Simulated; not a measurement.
# O7Li2Co2La, r2SCAN: a self-consistent calculation at fixed positions

Program: an electronic-structure code (development build), plane waves with its own PAW datasets. The cell is a known structure type with other elements put in, then strained and with its atoms displaced. It was generated, and needn't be a real material.

## Input

Lengths are in Å, energies in eV and positions fractional. Keys for the starting density, mixing and convergence are left out.

```yaml
crystal:
  lattice:
    - [0.061929, 3.968717, 0.007662]
    - [3.968473, 0.061929, 0.009625]
    - [1.991797, 1.996692, -9.552082]
  atoms:
    - { symbol: O, position: [0.275848, 0.277472, 0.429841] }
    - { symbol: O, position: [0.710259, 0.703535, 0.570402] }
    - { symbol: O, position: [0.497537, 0.496363, 0.003427] }
    - { symbol: Li, position: [0.748152, 0.250987, 0.501647] }
    - { symbol: Li, position: [0.24477, 0.753824, 0.502054] }
    - { symbol: O, position: [0.604639, 0.119647, 0.796385] }
    - { symbol: O, position: [0.095705, 0.593014, 0.808278] }
    - { symbol: O, position: [0.39984, 0.921298, 0.195289] }
    - { symbol: O, position: [0.880757, 0.385101, 0.194825] }
    - { symbol: Co, position: [0.402413, 0.380157, 0.229155] }
    - { symbol: Co, position: [0.616548, 0.61353, 0.770828] }
    - { symbol: La, position: [0.981762, 0.994422, 0.996505] }
kpoints:
  mp_grid: { grid: [5, 5, 2], shift: [0.0, 0.0, 0.0] }
magnetization:
  spin_polarized: false
scf:
  occupations: { method: gaussian, width: 0.1031 }
  lower_state_search: "off"
hamiltonian:
  pseudopotentials: { kind: paw }
  xc: r2scan
basis:
  ecutwfc: 500
```

## Result

- Free energy: -20917.7232 eV per cell, -1743.1436 eV per atom (its zero depends on the PAW datasets)
- Energy extrapolated to zero smearing: -20917.6685 eV per cell
- Valence electrons: 93
- k-points at the start of the run: 26
- Spin: not polarised

Electrons near each atom are the smooth valence density's integral over a sphere (radii in Å: O 0.95, Li 1.40, Co 1.39, La 1.40). The spheres may overlap, only waves up to 11 Å⁻¹ are summed, and the values aren't ionic charges.

| Atom | Electrons |
|---|---|
| O 1 | 5.55 |
| O 2 | 5.56 |
| O 3 | 5.56 |
| Li 4 | 3.03 |
| Li 5 | 3.02 |
| O 6 | 5.55 |
| O 7 | 5.56 |
| O 8 | 5.55 |
| O 9 | 5.55 |
| Co 10 | 16.96 |
| Co 11 | 16.84 |
| La 12 | 8.00 |

Long-wave Fourier components of the smooth valence density, as its integral over the cell times exp(-iG·r), in electrons:

| h k l | d, Å | Re | Im |
|---|---|---|---|
| 0 0 1 | 9.561 | 11.4 | 0.22 |
| 0 0 2 | 4.780 | -21.3 | -0.34 |
| 0 1 0 | 3.888 | -22.0 | -2.08 |
| 1 0 0 | 3.887 | -23.2 | 2.47 |
| 1 0 1 | 3.882 | -21.2 | 2.36 |
| 0 1 1 | 3.881 | -22.9 | -1.61 |
| 0 1 -1 | 3.375 | 20.6 | 1.20 |
| 1 0 -1 | 3.374 | 19.1 | -0.68 |
| 1 0 2 | 3.362 | 22.3 | 0.25 |
| 0 1 2 | 3.361 | 18.9 | 1.40 |
| 0 0 3 | 3.187 | -22.4 | -0.23 |
| 1 1 1 | 2.850 | 19.9 | 0.50 |
| 1 -1 0 | 2.762 | 19.3 | -2.96 |
| 0 1 -2 | 2.760 | 12.7 | 1.91 |

This state isn't known to be the ground state.
